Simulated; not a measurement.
# P2K5, r2SCAN: a self-consistent calculation at fixed positions

Program: an electronic-structure code (development build), plane waves with its own PAW datasets. The cell is a crystal's, with a point defect. It was generated, and needn't be a real material.

## Input

Lengths are in Å, energies in eV and positions fractional. Keys for the starting density, mixing and convergence are left out.

```yaml
crystal:
  lattice:
    - [2.866905, 4.893554, 0.037135]
    - [-2.933057, 4.931746, 0.090608]
    - [-0.094431, 0.130243, 10.161341]
  atoms:
    - { symbol: P, position: [0.408121, 0.282936, 0.25185] }
    - { symbol: P, position: [0.664414, 0.678796, 0.757985] }
    - { symbol: K, position: [0.377538, 0.273731, 0.562009] }
    - { symbol: K, position: [0.285157, 0.354271, 0.910741] }
    - { symbol: K, position: [0.68642, 0.669149, 0.380525] }
    - { symbol: K, position: [0.002567, 0.047489, 0.259026] }
    - { symbol: K, position: [0.047, 0.936087, 0.78986] }
kpoints:
  mp_grid: { grid: [4, 4, 2], shift: [0.0, 0.0, 0.5] }
magnetization:
  spin_polarized: false
scf:
  occupations: { method: fermi_dirac }
  lower_state_search: "off"
hamiltonian:
  pseudopotentials: { kind: paw }
  xc: r2scan
basis:
  ecutwfc: 500
```

## Result

- Free energy: -9231.6970 eV per cell, -1318.8139 eV per atom (its zero depends on the PAW datasets)
- Energy extrapolated to zero smearing: -9231.5632 eV per cell
- Valence electrons: 55
- k-points at the start of the run: 16
- Spin: not polarised

Electrons near each atom are the smooth valence density's integral over a sphere (radii in Å: P 1.39, K 1.40). The spheres may overlap, only waves up to 11 Å⁻¹ are summed, and the values aren't ionic charges.

| Atom | Electrons |
|---|---|
| P 1 | 4.20 |
| P 2 | 4.15 |
| K 3 | 7.84 |
| K 4 | 7.82 |
| K 5 | 7.83 |
| K 6 | 7.86 |
| K 7 | 7.86 |

Long-wave Fourier components of the smooth valence density, as its integral over the cell times exp(-iG·r), in electrons:

| h k l | d, Å | Re | Im |
|---|---|---|---|
| 0 0 1 | 10.158 | -4.96 | 1.65 |
| 0 0 2 | 5.079 | -12.4 | 12.9 |
| 0 1 0 | 5.022 | 1.82 | -5.90 |
| 1 0 0 | 4.965 | -0.96 | -6.05 |
| 1 1 0 | 4.911 | -2.84 | 4.44 |
| 0 1 1 | 4.554 | -0.89 | -3.17 |
| 1 1 1 | 4.466 | -0.74 | 1.69 |
| 1 0 -1 | 4.466 | -0.03 | -5.74 |
| 1 0 1 | 4.456 | 12.3 | -6.01 |
| 0 1 -1 | 4.451 | 2.64 | -0.10 |
| 1 1 -1 | 4.378 | 8.96 | 4.62 |
| 0 1 2 | 3.624 | -17.0 | -8.12 |
| 1 1 2 | 3.577 | -8.69 | 4.64 |
| 1 0 -2 | 3.555 | -8.59 | -6.70 |

This state isn't known to be the ground state.
